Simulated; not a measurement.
# Cl8F23, PBE: a self-consistent calculation at fixed positions

Program: an electronic-structure code (development build), plane waves with its own PAW datasets. The cell is a crystal's, with a point defect. It was generated, and needn't be a real material.

## Input

Lengths are in Å, energies in eV and positions fractional. Keys for the starting density, mixing and convergence are left out.

```yaml
crystal:
  lattice:
    - [8.696219, -0.02184, -0.036096]
    - [-0.033578, 6.015461, 4.486119]
    - [-0.003418, -5.997804, 4.462329]
  atoms:
    - { symbol: Cl, position: [0.156708, 0.310964, 0.072747] }
    - { symbol: Cl, position: [0.156114, 0.813137, 0.566177] }
    - { symbol: Cl, position: [0.340997, 0.812758, 0.053557] }
    - { symbol: Cl, position: [0.336257, 0.310023, 0.557963] }
    - { symbol: Cl, position: [0.661314, 0.682932, 0.438105] }
    - { symbol: Cl, position: [0.66187, 0.181683, 0.933935] }
    - { symbol: Cl, position: [0.843931, 0.183074, 0.423682] }
    - { symbol: Cl, position: [0.849647, 0.681886, 0.925591] }
    - { symbol: F, position: [0.034932, 0.681903, 0.430771] }
    - { symbol: F, position: [0.041407, 0.176991, 0.929106] }
    - { symbol: F, position: [0.456179, 0.172805, 0.426747] }
    - { symbol: F, position: [0.460509, 0.671237, 0.921083] }
    - { symbol: F, position: [0.543712, 0.324936, 0.069967] }
    - { symbol: F, position: [0.541778, 0.821199, 0.567532] }
    - { symbol: F, position: [0.96209, 0.828485, 0.078587] }
    - { symbol: F, position: [0.959188, 0.324243, 0.564108] }
    - { symbol: F, position: [0.146733, 0.948124, 0.41968] }
    - { symbol: F, position: [0.153466, 0.449464, 0.922529] }
    - { symbol: F, position: [0.340774, 0.661371, 0.188211] }
    - { symbol: F, position: [0.352008, 0.167398, 0.702258] }
    - { symbol: F, position: [0.647836, 0.050147, 0.088896] }
    - { symbol: F, position: [0.654283, 0.545951, 0.58387] }
    - { symbol: F, position: [0.84634, 0.330879, 0.295347] }
    - { symbol: F, position: [0.849505, 0.548304, 0.088457] }
    - { symbol: F, position: [0.845435, 0.054328, 0.593647] }
    - { symbol: F, position: [0.655542, 0.832421, 0.304239] }
    - { symbol: F, position: [0.651598, 0.333943, 0.801987] }
    - { symbol: F, position: [0.347327, 0.450815, 0.407993] }
    - { symbol: F, position: [0.346235, 0.946274, 0.915203] }
    - { symbol: F, position: [0.15352, 0.168708, 0.190437] }
    - { symbol: F, position: [0.155579, 0.668357, 0.703073] }
kpoints:
  mp_grid: { grid: [2, 3, 3], shift: [0.0, 0.5, 0.5] }
magnetization:
  spin_polarized: false
scf:
  occupations: { method: gaussian, width: 0.1858 }
  lower_state_search: "off"
hamiltonian:
  pseudopotentials: { kind: paw }
  xc: pbe
total_charge: 1
basis:
  ecutwfc: 420
```

## Result

- Free energy: -27181.8027 eV per cell, -876.8323 eV per atom (its zero depends on the PAW datasets)
- Energy extrapolated to zero smearing: -27181.7104 eV per cell
- Valence electrons: 216
- k-points at the start of the run: 10
- Spin: not polarised

Electrons near each atom are the smooth valence density's integral over a sphere (radii in Å: Cl 1.28, F 0.96). The spheres may overlap, only waves up to 11 Å⁻¹ are summed, and the values aren't ionic charges.

| Atom | Electrons |
|---|---|
| Cl 1 | 7.58 |
| Cl 2 | 7.29 |
| Cl 3 | 7.28 |
| Cl 4 | 7.03 |
| Cl 5 | 7.22 |
| Cl 6 | 7.03 |
| Cl 7 | 7.08 |
| Cl 8 | 6.38 |
| F 9 | 6.74 |
| F 10 | 6.74 |
| F 11 | 6.72 |
| F 12 | 6.70 |
| F 13 | 6.69 |
| F 14 | 6.73 |
| F 15 | 6.63 |
| F 16 | 6.72 |
| F 17 | 6.70 |
| F 18 | 6.68 |
| F 19 | 6.68 |
| F 20 | 6.67 |
| F 21 | 6.67 |
| F 22 | 6.69 |
| F 23 | 6.72 |
| F 24 | 6.56 |
| F 25 | 6.64 |
| F 26 | 6.69 |
| F 27 | 6.68 |
| F 28 | 6.66 |
| F 29 | 6.74 |
| F 30 | 6.81 |
| F 31 | 6.70 |

Long-wave Fourier components of the smooth valence density, as its integral over the cell times exp(-iG·r), in electrons:

| h k l | d, Å | Re | Im |
|---|---|---|---|
| 1 0 0 | 8.696 | -2.93 | -5.65 |
| 0 1 0 | 7.190 | -3.46 | -6.23 |
| 0 0 1 | 7.163 | -1.31 | -6.71 |
| 0 1 -1 | 6.006 | -5.20 | -0.08 |
| 1 -1 0 | 5.567 | -6.47 | 0.34 |
| 1 0 -1 | 5.539 | -6.52 | 1.29 |
| 1 0 1 | 5.519 | 3.83 | -7.86 |
| 1 1 0 | 5.515 | 3.60 | -5.16 |
| 1 -1 1 | 4.954 | -2.36 | -5.31 |
| 1 1 -1 | 4.931 | -3.34 | -5.30 |
| 0 1 1 | 4.474 | 2.01 | -4.96 |
| 2 0 0 | 4.348 | -3.82 | -5.95 |
| 1 -1 -1 | 3.992 | -17.0 | 7.35 |
| 1 1 1 | 3.965 | -5.66 | 1.76 |

This state isn't known to be the ground state.
